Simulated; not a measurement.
# SnLi8O6, r2SCAN: a self-consistent calculation at fixed positions

Program: an electronic-structure code (development build), plane waves with its own PAW datasets. The cell is disordered. It was generated, and needn't be a real material.

## Input

Lengths are in Å, energies in eV and positions fractional. Keys for the starting density, mixing and convergence are left out.

```yaml
crystal:
  lattice:
    - [5.167243, -0.538858, -0.559121]
    - [0.689694, 5.685712, 0.975516]
    - [-0.316154, -0.457324, 4.494071]
  atoms:
    - { symbol: Sn, position: [0.324819, 0.246463, 0.019645] }
    - { symbol: Li, position: [0.801662, 0.831983, 0.432778] }
    - { symbol: Li, position: [0.225384, 0.965259, 0.439143] }
    - { symbol: Li, position: [0.878209, 0.294886, 0.619969] }
    - { symbol: Li, position: [0.19783, 0.580864, 0.687055] }
    - { symbol: Li, position: [0.882252, 0.168101, 0.149698] }
    - { symbol: Li, position: [0.606264, 0.013432, 0.771767] }
    - { symbol: Li, position: [0.990893, 0.804611, 0.01879] }
    - { symbol: Li, position: [0.610869, 0.5801, 0.066417] }
    - { symbol: O, position: [0.818148, 0.593458, 0.748006] }
    - { symbol: O, position: [0.469446, 0.319009, 0.471174] }
    - { symbol: O, position: [0.353408, 0.659082, 0.311409] }
    - { symbol: O, position: [0.283204, 0.92287, 0.87335] }
    - { symbol: O, position: [0.010413, 0.47688, 0.117205] }
    - { symbol: O, position: [0.489452, 0.936014, 0.163694] }
kpoints:
  mp_grid: { grid: [4, 3, 4], shift: [0.5, 0.0, 0.5] }
magnetization:
  spin_polarized: false
scf:
  occupations: { method: cold, width: 0.025 }
  lower_state_search: "off"
hamiltonian:
  pseudopotentials: { kind: paw }
  xc: r2scan
basis:
  ecutwfc: 500
```

## Result

- Free energy: -11081.1544 eV per cell, -738.7436 eV per atom (its zero depends on the PAW datasets)
- Energy extrapolated to zero smearing: -11081.1543 eV per cell
- Valence electrons: 74
- k-points at the start of the run: 24
- Spin: not polarised

Electrons near each atom are the smooth valence density's integral over a sphere (radii in Å: Sn 1.40, Li 1.40, O 0.95). The spheres may overlap, only waves up to 11 Å⁻¹ are summed, and the values aren't ionic charges.

| Atom | Electrons |
|---|---|
| Sn 1 | 12.78 |
| Li 2 | 3.40 |
| Li 3 | 3.60 |
| Li 4 | 3.24 |
| Li 5 | 3.29 |
| Li 6 | 3.39 |
| Li 7 | 3.55 |
| Li 8 | 4.01 |
| Li 9 | 3.54 |
| O 10 | 5.63 |
| O 11 | 5.58 |
| O 12 | 5.52 |
| O 13 | 5.77 |
| O 14 | 5.58 |
| O 15 | 5.73 |

Long-wave Fourier components of the smooth valence density, as the integral over the cell of the density times exp(-iG·r), in electrons:

| h k l | d, Å | Re | Im |
|---|---|---|---|
| 0 1 0 | 5.799 | -2.30 | -2.38 |
| 1 0 0 | 5.154 | -8.46 | -12.4 |
| 0 0 1 | 4.458 | 12.6 | -4.93 |
| 1 1 0 | 3.869 | -12.2 | -0.64 |
| 1 -1 0 | 3.836 | -2.81 | -8.65 |
| 1 0 -1 | 3.686 | 6.49 | -12.8 |
| 0 1 1 | 3.642 | 2.55 | -3.88 |
| 0 1 -1 | 3.436 | 3.78 | -3.30 |
| 1 -1 -1 | 3.174 | -9.78 | -3.65 |
| 1 0 1 | 3.126 | -3.37 | -2.07 |
| 1 1 -1 | 3.051 | -14.4 | -1.79 |
| 0 2 0 | 2.900 | -0.68 | 2.25 |
| 1 1 1 | 2.808 | -10.6 | -5.74 |
| 1 -1 1 | 2.699 | 8.61 | -2.74 |

This state isn't known to be the ground state.
